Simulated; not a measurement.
# BeSe, r2SCAN: a self-consistent calculation at fixed positions

Program: an electronic-structure code (development build), plane waves with its own PAW datasets. The cell is a known structure type with other elements put in, at an estimated volume. It was generated, and needn't be a real material.

## Input

Lengths are in Å, energies in eV and positions fractional. Keys for the starting density, mixing and convergence are left out.

```yaml
crystal:
  lattice:
    - [0.0, 2.569314, 2.569314]
    - [2.569314, 0.0, 2.569314]
    - [2.569314, 2.569314, 0.0]
  atoms:
    - { symbol: Be, position: [0.0, 0.0, 0.0] }
    - { symbol: Se, position: [0.25, 0.25, 0.25] }
kpoints:
  mp_grid: { grid: [6, 6, 6], shift: [0.0, 0.0, 0.0] }
magnetization:
  spin_polarized: false
scf:
  occupations: { method: fermi_dirac }
  lower_state_search: "off"
hamiltonian:
  pseudopotentials: { kind: paw }
  xc: r2scan
basis:
  ecutwfc: 500
```

## Result

- Free energy: -5573.3354 eV per cell, -2786.6677 eV per atom (its zero depends on the PAW datasets)
- Energy extrapolated to zero smearing: -5573.3354 eV per cell
- Valence electrons: 18
- k-points at the start of the run: 16
- Spin: not polarised

Electrons near each atom are the smooth valence density's integral over a sphere (radii in Å: Be 1.31, Se 1.40). The spheres may overlap, only waves up to 11 Å⁻¹ are summed, and the values aren't ionic charges.

| Atom | Electrons |
|---|---|
| Be 1 | 2.14 |
| Se 2 | 15.31 |

Long-wave Fourier components of the smooth valence density, as its integral over the cell times exp(-iG·r), in electrons:

| h k l | d, Å | Re | Im |
|---|---|---|---|
| 0 0 1 | 2.967 | 0.52 | -10.9 |
| 0 1 0 | 2.967 | 0.52 | -10.9 |
| 1 0 0 | 2.967 | 0.52 | -10.9 |
| 1 1 1 | 2.967 | 0.52 | 10.9 |
| 0 1 1 | 2.569 | -9.47 | 0.00 |
| 1 0 1 | 2.569 | -9.47 | 0.00 |
| 1 1 0 | 2.569 | -9.47 | 0.00 |
| 0 1 -1 | 1.817 | 6.99 | 0.00 |
| 1 0 -1 | 1.817 | 6.99 | 0.00 |
| 1 1 2 | 1.817 | 6.99 | 0.00 |
| 1 2 1 | 1.817 | 6.99 | 0.00 |
| 1 -1 0 | 1.817 | 6.99 | 0.00 |
| 2 1 1 | 1.817 | 6.99 | 0.00 |
| 0 1 2 | 1.549 | -0.11 | 5.78 |

This state isn't known to be the ground state.
